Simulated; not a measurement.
# Cs2FeF6Na, PBE: a self-consistent calculation at fixed positions

Program: an electronic-structure code (development build), plane waves with its own PAW datasets. The cell is strained, with displaced atoms. It was generated, and needn't be a real material.

## Input

Lengths are in Å, energies in eV and positions fractional. Keys for the starting density, mixing and convergence are left out.

```yaml
crystal:
  lattice:
    - [0.001948, 4.27296, 4.294961]
    - [4.292292, 0.003169, 4.293741]
    - [4.297606, 4.277053, -0.002145]
  atoms:
    - { symbol: Cs, position: [0.244479, 0.244256, 0.251384] }
    - { symbol: Cs, position: [0.751358, 0.746862, 0.750116] }
    - { symbol: Fe, position: [0.005292, 0.996435, 0.001141] }
    - { symbol: F, position: [0.780029, 0.219822, 0.222666] }
    - { symbol: F, position: [0.226398, 0.778339, 0.218945] }
    - { symbol: F, position: [0.22826, 0.773988, 0.777756] }
    - { symbol: F, position: [0.768441, 0.224772, 0.783288] }
    - { symbol: F, position: [0.23225, 0.212421, 0.780586] }
    - { symbol: F, position: [0.780464, 0.76725, 0.234081] }
    - { symbol: Na, position: [0.493302, 0.504488, 0.498602] }
kpoints:
  mp_grid: { grid: [4, 4, 4], shift: [0.5, 0.5, 0.5] }
magnetization:
  spin_polarized: false
scf:
  occupations: { method: fermi_dirac }
  lower_state_search: "off"
hamiltonian:
  pseudopotentials: { kind: paw }
  xc: pbe
basis:
  ecutwfc: 420
```

## Result

- Free energy: -22166.6285 eV per cell, -2216.6628 eV per atom (its zero depends on the PAW datasets)
- Energy extrapolated to zero smearing: -22166.4945 eV per cell
- Valence electrons: 85
- k-points at the start of the run: 32
- Spin: not polarised

Electrons near each atom are the smooth valence density's integral over a sphere (radii in Å: Cs 1.40, Fe 1.40, F 0.96, Na 1.40). The spheres may overlap, only waves up to 11 Å⁻¹ are summed, and the values aren't ionic charges.

| Atom | Electrons |
|---|---|
| Cs 1 | 6.74 |
| Cs 2 | 6.74 |
| Fe 3 | 16.51 |
| F 4 | 6.70 |
| F 5 | 6.71 |
| F 6 | 6.70 |
| F 7 | 6.69 |
| F 8 | 6.71 |
| F 9 | 6.69 |
| Na 10 | 8.30 |

Long-wave Fourier components of the smooth valence density, as the integral over the cell of the density times exp(-iG·r), in electrons:

| h k l | d, Å | Re | Im |
|---|---|---|---|
| 0 0 1 | 4.955 | 12.6 | -0.27 |
| 1 1 1 | 4.952 | 12.4 | -0.48 |
| 1 0 0 | 4.949 | 11.9 | -0.85 |
| 0 1 0 | 4.947 | 12.6 | 0.69 |
| 1 1 0 | 4.295 | 23.6 | -0.74 |
| 0 1 1 | 4.294 | 23.6 | -0.39 |
| 1 0 1 | 4.273 | 23.5 | -1.77 |
| 1 0 -1 | 3.038 | 14.1 | 0.49 |
| 1 2 1 | 3.036 | 14.4 | -0.27 |
| 1 1 2 | 3.032 | 14.4 | -0.47 |
| 0 1 -1 | 3.030 | 14.3 | -0.61 |
| 2 1 1 | 3.029 | 14.0 | 0.26 |
| 1 -1 0 | 3.026 | 14.0 | -1.20 |
| 0 1 2 | 2.590 | 2.63 | -0.03 |

This state isn't known to be the ground state. Spin polarisation was switched off, and a magnetic state may lie much lower.
